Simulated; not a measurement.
# ZrRb2Ga2O6, r2SCAN: a self-consistent calculation at fixed positions

Program: an electronic-structure code (development build), plane waves with its own PAW datasets. The cell is a known structure type with other elements put in, then strained and with its atoms displaced. It was generated, and needn't be a real material.

## Input

Lengths are in Å, energies in eV and positions fractional. Keys for the starting density, mixing and convergence are left out.

```yaml
crystal:
  lattice:
    - [2.771828, 4.94817, 0.042696]
    - [-2.833513, 4.983784, 0.123536]
    - [-0.068792, -3.204571, 6.197499]
  atoms:
    - { symbol: Zr, position: [0.027729, 0.973208, 0.988374] }
    - { symbol: Rb, position: [0.213477, 0.198667, 0.624572] }
    - { symbol: Rb, position: [0.803161, 0.7757, 0.371811] }
    - { symbol: Ga, position: [0.433131, 0.405037, 0.227161] }
    - { symbol: Ga, position: [0.605913, 0.60536, 0.784339] }
    - { symbol: O, position: [0.243161, 0.247075, 0.210764] }
    - { symbol: O, position: [0.735805, 0.235536, 0.215532] }
    - { symbol: O, position: [0.261853, 0.70625, 0.216661] }
    - { symbol: O, position: [0.278291, 0.756208, 0.774105] }
    - { symbol: O, position: [0.738951, 0.767747, 0.793623] }
    - { symbol: O, position: [0.753636, 0.289394, 0.793461] }
kpoints:
  mp_grid: { grid: [4, 4, 3], shift: [0.5, 0.0, 0.5] }
magnetization:
  spin_polarized: false
scf:
  occupations: { method: fermi_dirac }
  lower_state_search: "off"
hamiltonian:
  pseudopotentials: { kind: paw }
  xc: r2scan
basis:
  ecutwfc: 500
```

## Result

- Free energy: -21744.7211 eV per cell, -1976.7928 eV per atom (its zero depends on the PAW datasets)
- Energy extrapolated to zero smearing: -21744.7211 eV per cell
- Valence electrons: 92
- k-points at the start of the run: 24
- Spin: not polarised

Electrons near each atom are the smooth valence density's integral over a sphere (radii in Å: Zr 1.40, Rb 1.40, Ga 1.40, O 0.95). The spheres may overlap, only waves up to 11 Å⁻¹ are summed, and the values aren't ionic charges.

| Atom | Electrons |
|---|---|
| Zr 1 | 9.90 |
| Rb 2 | 7.49 |
| Rb 3 | 7.48 |
| Ga 4 | 16.18 |
| Ga 5 | 16.52 |
| O 6 | 5.81 |
| O 7 | 6.01 |
| O 8 | 6.02 |
| O 9 | 5.96 |
| O 10 | 6.10 |
| O 11 | 5.93 |

Long-wave Fourier components of the smooth valence density, as its integral over the cell times exp(-iG·r), in electrons:

| h k l | d, Å | Re | Im |
|---|---|---|---|
| 0 0 1 | 6.248 | 11.5 | 0.30 |
| 0 1 0 | 4.794 | -7.39 | 2.05 |
| 1 1 -1 | 4.759 | -8.66 | 1.47 |
| 1 0 0 | 4.691 | -8.31 | 0.71 |
| 1 1 0 | 4.448 | 16.0 | -2.27 |
| 1 0 -1 | 4.326 | 14.7 | -0.52 |
| 0 1 -1 | 4.274 | 17.2 | -0.86 |
| 0 1 1 | 3.461 | -12.7 | 2.85 |
| 1 0 1 | 3.358 | -11.1 | 1.41 |
| 1 1 -2 | 3.352 | -12.2 | 1.00 |
| 0 0 2 | 3.124 | -36.9 | 2.31 |
| 1 1 1 | 3.041 | 36.3 | -2.91 |
| 1 0 -2 | 2.979 | 37.9 | -2.63 |
| 0 1 -2 | 2.921 | 35.2 | 0.87 |

This state isn't known to be the ground state.
